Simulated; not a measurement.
# Pr4S3, a composed functional: a self-consistent calculation at fixed positions

Program: an electronic-structure code (development build), plane waves with its own PAW datasets. The cell is a crystal's, with a point defect. It was generated, and needn't be a real material.

## Input

Lengths are in Å, energies in eV and positions fractional. Keys for the starting density, mixing and convergence are left out.

```yaml
crystal:
  lattice:
    - [-3.050998, 0.055207, 3.019339]
    - [3.030728, -5.697331, 2.888655]
    - [2.799326, 5.576343, 2.878081]
  atoms:
    - { symbol: Pr, position: [0.015157, 0.99827, 0.95839] }
    - { symbol: Pr, position: [0.989255, 0.497552, 0.512871] }
    - { symbol: Pr, position: [0.497579, 0.993784, 0.519675] }
    - { symbol: Pr, position: [0.486551, 0.510408, 0.022599] }
    - { symbol: S, position: [0.995489, 0.238931, 0.738006] }
    - { symbol: S, position: [0.502816, 0.241945, 0.251906] }
    - { symbol: S, position: [0.4883, 0.743096, 0.748626] }
kpoints:
  mp_grid: { grid: [4, 3, 3], shift: [0.5, 0.5, 0.0] }
magnetization:
  spin_polarized: false
scf:
  occupations: { method: fermi_dirac }
  lower_state_search: "off"
hamiltonian:
  pseudopotentials: { kind: paw }
  xc:
    exchange: { pbe: { weight: 1.0, kappa: 1.27, mu: 0.1055 } }
    correlation: pbe
total_charge: 2
basis:
  ecutwfc: 420
```

## Result

- Free energy: -29913.7096 eV per cell, -4273.3871 eV per atom (its zero depends on the PAW datasets)
- Energy extrapolated to zero smearing: -29912.7320 eV per cell
- Valence electrons: 68
- k-points at the start of the run: 18
- Spin: not polarised

Electrons near each atom are the smooth valence density's integral over a sphere (radii in Å: Pr 1.40, S 1.32). The spheres may overlap, only waves up to 11 Å⁻¹ are summed, and the values aren't ionic charges.

| Atom | Electrons |
|---|---|
| Pr 1 | 10.30 |
| Pr 2 | 10.26 |
| Pr 3 | 10.28 |
| Pr 4 | 10.22 |
| S 5 | 5.35 |
| S 6 | 5.22 |
| S 7 | 5.35 |

Long-wave Fourier components of the smooth valence density, as its integral over the cell times exp(-iG·r), in electrons:

| h k l | d, Å | Re | Im |
|---|---|---|---|
| 0 1 0 | 6.724 | 0.43 | -4.11 |
| 0 0 1 | 6.537 | -0.86 | 8.54 |
| 0 1 -1 | 5.633 | 4.67 | -3.40 |
| 1 0 0 | 4.291 | -4.07 | -1.17 |
| 0 1 1 | 4.098 | -4.06 | 4.15 |
| 1 -1 0 | 3.657 | -0.31 | 3.50 |
| 1 0 1 | 3.599 | -0.07 | 4.28 |
| 1 1 0 | 3.578 | 0.64 | -4.68 |
| 1 0 -1 | 3.575 | -0.66 | -7.43 |
| 1 -1 1 | 3.458 | 16.7 | -0.08 |
| 0 2 -1 | 3.453 | -0.11 | -0.49 |
| 0 1 -2 | 3.377 | -0.77 | -0.83 |
| 1 1 -1 | 3.371 | 15.7 | 0.49 |
| 0 2 0 | 3.362 | 16.3 | -1.02 |

This state isn't known to be the ground state.
